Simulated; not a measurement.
# O6W2, r2SCAN: a self-consistent calculation at fixed positions

Program: an electronic-structure code (development build), plane waves with its own PAW datasets. The cell is strained, with displaced atoms. It was generated, and needn't be a real material.

## Input

Lengths are in Å, energies in eV and positions fractional. Keys for the starting density, mixing and convergence are left out.

```yaml
crystal:
  lattice:
    - [5.67112014, -0.02393481, -0.05925729]
    - [-0.02393481, 5.56577343, 0.05477076]
    - [-0.03992777, 0.03690473, 3.76822723]
  atoms:
    - { symbol: O, position: [0.25592271, 0.23305922, 0.48145724] }
    - { symbol: O, position: [0.76369226, 0.74898821, 0.49502561] }
    - { symbol: W, position: [0.24132347, 0.2572298, 0.94595442], spin: 1.0 }
    - { symbol: W, position: [0.73502297, 0.74712209, 0.0762259], spin: 1.0 }
    - { symbol: O, position: [0.00017781, 0.99280057, 0.98989942] }
    - { symbol: O, position: [0.49454102, 0.00348576, 0.01320129] }
    - { symbol: O, position: [0.49541767, 0.47856199, 0.01772704] }
    - { symbol: O, position: [0.99007679, 0.50349824, 0.98879114] }
kpoints:
  mp_grid: { grid: [3, 3, 5], shift: [0.5, 0.5, 0.0] }
magnetization:
  spin_polarized: true
scf:
  occupations: { method: gaussian, width: 0.1979 }
hamiltonian:
  pseudopotentials: { kind: paw }
  xc: r2scan
basis:
  ecutwfc: 500
```

## Result

- Free energy: -24206.6578 eV per cell, -3025.8322 eV per atom (its zero depends on the PAW datasets)
- Energy extrapolated to zero smearing: -24206.6578 eV per cell
- Valence electrons: 64
- k-points at the start of the run: 23
- Spin: collinear, with every site's spin moment under 0.01 μB

Electrons near each atom are the smooth valence density's integral over a sphere (radii in Å: O 0.95, W 1.40). The spheres may overlap, only waves up to 11 Å⁻¹ are summed, and the values aren't ionic charges.

| Atom | Electrons |
|---|---|
| O 1 | 5.87 |
| O 2 | 6.06 |
| W 3 | 13.15 |
| W 4 | 13.58 |
| O 5 | 5.68 |
| O 6 | 5.70 |
| O 7 | 5.75 |
| O 8 | 5.70 |

Long-wave Fourier components of the smooth valence density, as the integral over the cell of the density times exp(-iG·r), in electrons:

| h k l | d, Å | Re | Im |
|---|---|---|---|
| 1 0 0 | 5.670 | -0.13 | -0.11 |
| 0 1 0 | 5.565 | -0.04 | -0.52 |
| 1 -1 0 | 3.988 | 28.0 | -1.12 |
| 1 1 0 | 3.955 | -28.0 | -0.22 |
| 0 0 1 | 3.767 | 25.9 | -2.18 |
| 1 0 -1 | 3.168 | -5.99 | -2.37 |
| 0 1 1 | 3.148 | 4.65 | -0.80 |
| 1 0 1 | 3.108 | 5.01 | 1.58 |
| 0 1 -1 | 3.092 | -6.23 | -0.77 |
| 2 0 0 | 2.835 | -4.36 | 0.16 |
| 0 2 0 | 2.782 | -4.46 | 0.59 |
| 1 -1 -1 | 2.779 | 3.41 | 2.47 |
| 1 1 -1 | 2.729 | -2.98 | -1.40 |
| 1 1 1 | 2.727 | -3.48 | 1.24 |

This state isn't known to be the ground state.
